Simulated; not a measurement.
# Cu2O6V2, PBE: a self-consistent calculation at fixed positions

Program: an electronic-structure code (development build), plane waves with its own PAW datasets. The cell matches entry 1530636 of the Crystallography Open Database, at 1.010 times its volume per atom.

## Input

Lengths are in Å, energies in eV and positions fractional. Keys for the starting density, mixing and convergence are left out.

```yaml
crystal:
  lattice:
    - [2.491325, 4.315099, 0.0]
    - [-2.491325, 4.315099, 0.0]
    - [0.0, -2.876733, 4.710571]
  atoms:
    - { symbol: Cu, position: [0.14183, 0.14183, 0.42549] }
    - { symbol: Cu, position: [0.85817, 0.85817, 0.57451] }
    - { symbol: O, position: [0.44695, 0.71405, 0.2295] }
    - { symbol: O, position: [0.0685, 0.44695, 0.2295] }
    - { symbol: O, position: [0.71405, 0.0685, 0.2295] }
    - { symbol: O, position: [0.55305, 0.28595, 0.7705] }
    - { symbol: O, position: [0.9315, 0.55305, 0.7705] }
    - { symbol: O, position: [0.28595, 0.9315, 0.7705] }
    - { symbol: V, position: [0.35471, 0.35471, 0.06413] }
    - { symbol: V, position: [0.64529, 0.64529, 0.93587] }
kpoints:
  mp_grid: { grid: [4, 4, 4], shift: [0.0, 0.0, 0.5] }
magnetization:
  spin_polarized: false
scf:
  occupations: { method: fermi_dirac }
  lower_state_search: "off"
hamiltonian:
  pseudopotentials: { kind: paw }
  xc: pbe
basis:
  ecutwfc: 420
```

## Result

- Free energy: -22481.9753 eV per cell, -2248.1975 eV per atom (its zero depends on the PAW datasets)
- Energy extrapolated to zero smearing: -22481.9583 eV per cell
- Valence electrons: 100
- k-points at the start of the run: 12
- Spin: not polarised

Electrons near each atom are the smooth valence density's integral over a sphere (radii in Å: Cu 1.40, O 0.95, V 1.40). The spheres may overlap, only waves up to 11 Å⁻¹ are summed, and the values aren't ionic charges.

| Atom | Electrons |
|---|---|
| Cu 1 | 18.60 |
| Cu 2 | 18.60 |
| O 3 | 5.71 |
| O 4 | 5.71 |
| O 5 | 5.71 |
| O 6 | 5.71 |
| O 7 | 5.71 |
| O 8 | 5.71 |
| V 9 | 13.75 |
| V 10 | 13.75 |

Long-wave Fourier components of the smooth valence density, as its integral over the cell times exp(-iG·r), in electrons:

| h k l | d, Å | Re | Im |
|---|---|---|---|
| 0 0 1 | 4.711 | -6.67 | 0.00 |
| 0 1 0 | 4.127 | 5.69 | 0.00 |
| 1 0 0 | 4.127 | 5.69 | 0.00 |
| 1 1 -1 | 4.127 | 5.69 | 0.00 |
| 0 1 -1 | 3.683 | -13.8 | 0.00 |
| 1 0 -1 | 3.683 | -13.8 | 0.00 |
| 1 1 0 | 3.683 | -13.8 | 0.00 |
| 0 1 1 | 2.734 | -37.1 | 0.00 |
| 1 0 1 | 2.734 | -37.1 | 0.00 |
| 1 1 -2 | 2.734 | -37.1 | 0.00 |
| 1 -1 0 | 2.491 | 29.5 | 0.00 |
| 1 2 -1 | 2.491 | 29.5 | 0.00 |
| 2 1 -1 | 2.491 | 29.5 | 0.00 |
| 0 1 -2 | 2.364 | -3.06 | 0.00 |

This state isn't known to be the ground state.
